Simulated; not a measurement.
# P, PBE: a self-consistent calculation at fixed positions

Program: an electronic-structure code (development build), plane waves with its own PAW datasets. The system is an isolated atom, molecule or cluster in a periodic box.

## Input

Lengths are in Å, energies in eV and positions fractional. Keys for the starting density, mixing and convergence are left out.

```yaml
crystal:
  lattice:
    - [5.839512, 0.0, 0.0]
    - [0.0, 7.655941, 0.0]
    - [0.0, 0.0, 9.115639]
  atoms:
    - { symbol: P, position: [0.681031, 0.539314, 0.062607] }
kpoints:
  mp_grid: { grid: [1, 1, 1], shift: [0.0, 0.0, 0.0] }
magnetization:
  spin_polarized: false
scf:
  occupations: { method: fermi_dirac }
  lower_state_search: "off"
hamiltonian:
  pseudopotentials: { kind: paw }
  xc: pbe
basis:
  ecutwfc: 420
```

## Result

- Free energy: -750.6804 eV per cell, -750.6804 eV per atom (its zero depends on the PAW datasets)
- Energy extrapolated to zero smearing: -750.4733 eV per cell
- Valence electrons: 5
- k-points at the start of the run: 1
- Spin: not polarised

Electrons near each atom are the smooth valence density's integral over a sphere (radii in Å: P 1.39). The spheres may overlap, only waves up to 11 Å⁻¹ are summed, and the values aren't ionic charges.

| Atom | Electrons |
|---|---|
| P 1 | 3.69 |

Long-wave Fourier components of the smooth valence density, as its integral over the cell times exp(-iG·r), in electrons:

| h k l | d, Å | Re | Im |
|---|---|---|---|
| 0 0 1 | 9.116 | 4.06 | -1.69 |
| 0 1 0 | 7.656 | -4.05 | 1.02 |
| 0 1 1 | 5.863 | -2.96 | 2.20 |
| 0 1 -1 | 5.863 | -3.65 | -0.54 |
| 1 0 0 | 5.840 | -1.57 | 3.39 |
| 1 0 1 | 4.917 | -0.13 | 3.30 |
| 1 0 -1 | 4.917 | -2.43 | 2.24 |
| 1 1 0 | 4.643 | 0.58 | -3.09 |
| 1 -1 0 | 4.643 | 1.98 | -2.44 |
| 0 0 2 | 4.558 | 2.14 | -2.15 |
| 1 1 1 | 4.137 | -0.57 | -2.73 |
| 1 1 -1 | 4.137 | 1.53 | -2.33 |
| 1 -1 1 | 4.137 | 0.79 | -2.67 |
| 1 -1 -1 | 4.137 | 2.45 | -1.33 |

This state isn't known to be the ground state.
